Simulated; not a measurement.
# Rh8B4, PBE: a self-consistent calculation at fixed positions

Program: an electronic-structure code (development build), plane waves with its own PAW datasets. The cell is strained, with displaced atoms. It was generated, and needn't be a real material.

## Input

Lengths are in Å, energies in eV and positions fractional. Keys for the starting density, mixing and convergence are left out.

```yaml
crystal:
  lattice:
    - [5.294134, -0.058971, 0.009957]
    - [-0.043304, 4.04751, -0.087538]
    - [0.013668, -0.163639, 7.312758]
  atoms:
    - { symbol: Rh, position: [0.164444, 0.28471, 0.585594] }
    - { symbol: Rh, position: [0.357776, 0.71475, 0.063145] }
    - { symbol: Rh, position: [0.62089, 0.254457, 0.924919] }
    - { symbol: Rh, position: [0.834437, 0.707665, 0.39974] }
    - { symbol: Rh, position: [0.009346, 0.262443, 0.196742] }
    - { symbol: Rh, position: [0.479546, 0.760069, 0.68919] }
    - { symbol: Rh, position: [0.521945, 0.260569, 0.331023] }
    - { symbol: Rh, position: [0.945901, 0.737715, 0.803842] }
    - { symbol: B, position: [0.754249, 0.266762, 0.607757] }
    - { symbol: B, position: [0.765274, 0.785632, 0.107885] }
    - { symbol: B, position: [0.252449, 0.247154, 0.92068] }
    - { symbol: B, position: [0.346423, 0.772846, 0.405048] }
kpoints:
  mp_grid: { grid: [4, 5, 3], shift: [0.5, 0.0, 0.0] }
magnetization:
  spin_polarized: false
scf:
  occupations: { method: fermi_dirac }
  lower_state_search: "off"
hamiltonian:
  pseudopotentials: { kind: paw }
  xc: pbe
basis:
  ecutwfc: 420
```

## Result

- Free energy: -51845.1286 eV per cell, -4320.4274 eV per atom (its zero depends on the PAW datasets)
- Energy extrapolated to zero smearing: -51844.9444 eV per cell
- Valence electrons: 148
- k-points at the start of the run: 30
- Spin: not polarised

Electrons near each atom are the smooth valence density's integral over a sphere (radii in Å: Rh 1.40, B 1.15). The spheres may overlap, only waves up to 11 Å⁻¹ are summed, and the values aren't ionic charges.

| Atom | Electrons |
|---|---|
| Rh 1 | 16.26 |
| Rh 2 | 16.38 |
| Rh 3 | 16.50 |
| Rh 4 | 16.36 |
| Rh 5 | 16.20 |
| Rh 6 | 16.29 |
| Rh 7 | 16.36 |
| Rh 8 | 16.13 |
| B 9 | 2.54 |
| B 10 | 2.61 |
| B 11 | 2.79 |
| B 12 | 2.55 |

Long-wave Fourier components of the smooth valence density, as its integral over the cell times exp(-iG·r), in electrons:

| h k l | d, Å | Re | Im |
|---|---|---|---|
| 0 0 1 | 7.308 | -0.69 | 0.48 |
| 1 0 0 | 5.293 | -6.47 | 3.23 |
| 1 0 1 | 4.293 | -3.99 | -2.87 |
| 1 0 -1 | 4.281 | -9.49 | 2.26 |
| 0 1 0 | 4.044 | -11.0 | -0.52 |
| 0 0 2 | 3.654 | -6.79 | 3.80 |
| 0 1 -1 | 3.606 | 19.7 | -0.38 |
| 0 1 1 | 3.474 | -15.8 | 4.29 |
| 1 -1 0 | 3.248 | 1.51 | 1.01 |
| 1 1 0 | 3.180 | -6.90 | 0.60 |
| 1 0 2 | 3.011 | -37.4 | -9.84 |
| 1 -1 1 | 3.010 | -19.1 | 1.69 |
| 1 0 -2 | 3.003 | 20.6 | -1.66 |
| 1 1 -1 | 2.952 | 27.3 | 5.72 |

This state isn't known to be the ground state.
